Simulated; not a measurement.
# In2Mg2, r2SCAN: a self-consistent calculation at fixed positions

Program: an electronic-structure code (development build), plane waves with its own PAW datasets. The cell is a known structure type with other elements put in, then strained and with its atoms displaced. It was generated, and needn't be a real material.

## Input

Lengths are in Å, energies in eV and positions fractional. Keys for the starting density, mixing and convergence are left out.

```yaml
crystal:
  lattice:
    - [2.147209, 3.911282, -0.034839]
    - [-2.296809, 3.997654, -0.01513]
    - [-0.031772, -0.046508, 7.230459]
  atoms:
    - { symbol: In, position: [0.351774, 0.293165, 0.39151] }
    - { symbol: In, position: [0.65362, 0.715589, 0.846513] }
    - { symbol: Mg, position: [0.356194, 0.317675, 0.988191] }
    - { symbol: Mg, position: [0.686666, 0.664905, 0.483913] }
kpoints:
  mp_grid: { grid: [5, 5, 3], shift: [0.0, 0.0, 0.0] }
magnetization:
  spin_polarized: false
scf:
  occupations: { method: fermi_dirac }
  lower_state_search: "off"
hamiltonian:
  pseudopotentials: { kind: paw }
  xc: r2scan
basis:
  ecutwfc: 500
```

## Result

- Free energy: -15073.9707 eV per cell, -3768.4927 eV per atom (its zero depends on the PAW datasets)
- Energy extrapolated to zero smearing: -15073.9206 eV per cell
- Valence electrons: 46
- k-points at the start of the run: 38
- Spin: not polarised

Electrons near each atom are the smooth valence density's integral over a sphere (radii in Å: In 1.40, Mg 1.40). The spheres may overlap, only waves up to 11 Å⁻¹ are summed, and the values aren't ionic charges.

| Atom | Electrons |
|---|---|
| In 1 | 11.51 |
| In 2 | 11.50 |
| Mg 3 | 8.89 |
| Mg 4 | 9.06 |

Long-wave Fourier components of the smooth valence density, as the integral over the cell of the density times exp(-iG·r), in electrons:

| h k l | d, Å | Re | Im |
|---|---|---|---|
| 0 0 1 | 7.230 | -2.41 | 2.00 |
| 1 1 0 | 3.952 | -20.3 | 1.17 |
| 0 1 0 | 3.937 | -11.6 | -0.25 |
| 1 0 0 | 3.810 | -18.3 | 1.26 |
| 0 0 2 | 3.615 | 13.7 | 19.3 |
| 1 1 -1 | 3.487 | -6.47 | 5.15 |
| 0 1 1 | 3.460 | -9.25 | -2.08 |
| 0 1 -1 | 3.455 | 12.2 | -2.25 |
| 1 1 1 | 3.449 | 9.90 | 2.61 |
| 1 0 -1 | 3.390 | 8.12 | -2.69 |
| 1 0 1 | 3.351 | -9.19 | -4.37 |
| 1 1 -2 | 2.685 | -5.84 | 13.1 |
| 0 1 2 | 2.665 | -5.92 | -8.19 |
| 0 1 -2 | 2.661 | -5.86 | 0.22 |

This state isn't known to be the ground state.
